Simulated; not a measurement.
# Ga2La2S, PBE: a self-consistent calculation at fixed positions

Program: an electronic-structure code (development build), plane waves with its own PAW datasets. The cell is a known structure type with other elements put in, then strained and with its atoms displaced. It was generated, and needn't be a real material.

## Input

Lengths are in Å, energies in eV and positions fractional. Keys for the starting density, mixing and convergence are left out.

```yaml
crystal:
  lattice:
    - [4.391736, 0.121547, 0.026662]
    - [-2.090605, 3.803699, -0.051855]
    - [0.045693, -0.076234, 7.495027]
  atoms:
    - { symbol: Ga, position: [0.67199, 0.32703, 0.62739] }
    - { symbol: Ga, position: [0.330862, 0.667735, 0.373723] }
    - { symbol: La, position: [0.673131, 0.326986, 0.283373] }
    - { symbol: La, position: [0.326241, 0.668546, 0.714015] }
    - { symbol: S, position: [0.999867, 0.994422, 0.002884] }
kpoints:
  mp_grid: { grid: [5, 5, 3], shift: [0.5, 0.0, 0.0] }
magnetization:
  spin_polarized: false
scf:
  occupations: { method: fermi_dirac }
  lower_state_search: "off"
hamiltonian:
  pseudopotentials: { kind: paw }
  xc: pbe
basis:
  ecutwfc: 420
```

## Result

- Free energy: -20967.4447 eV per cell, -4193.4889 eV per atom (its zero depends on the PAW datasets)
- Energy extrapolated to zero smearing: -20967.3750 eV per cell
- Valence electrons: 54
- k-points at the start of the run: 38
- Spin: not polarised

Electrons near each atom are the smooth valence density's integral over a sphere (radii in Å: Ga 1.40, La 1.40, S 1.32). The spheres may overlap, only waves up to 11 Å⁻¹ are summed, and the values aren't ionic charges.

| Atom | Electrons |
|---|---|
| Ga 1 | 12.46 |
| Ga 2 | 12.47 |
| La 3 | 8.51 |
| La 4 | 8.52 |
| S 5 | 5.14 |

Long-wave Fourier components of the smooth valence density, as its integral over the cell times exp(-iG·r), in electrons:

| h k l | d, Å | Re | Im |
|---|---|---|---|
| 0 0 1 | 7.493 | -15.6 | -0.07 |
| 1 0 0 | 3.907 | -11.5 | 0.08 |
| 0 1 0 | 3.860 | -11.6 | -0.11 |
| 0 0 2 | 3.747 | -6.58 | -0.30 |
| 1 -1 0 | 3.727 | -13.5 | 0.23 |
| 1 0 1 | 3.466 | 7.23 | 0.11 |
| 1 0 -1 | 3.463 | 14.5 | 0.01 |
| 0 1 -1 | 3.460 | 7.18 | 0.12 |
| 0 1 1 | 3.403 | 14.6 | 0.13 |
| 1 -1 1 | 3.365 | 15.5 | -0.69 |
| 1 -1 -1 | 3.309 | 7.51 | -0.13 |
| 0 1 -2 | 2.716 | 17.8 | 0.51 |
| 1 0 2 | 2.706 | 17.6 | -0.32 |
| 1 0 -2 | 2.703 | -7.40 | 0.03 |

This state isn't known to be the ground state.
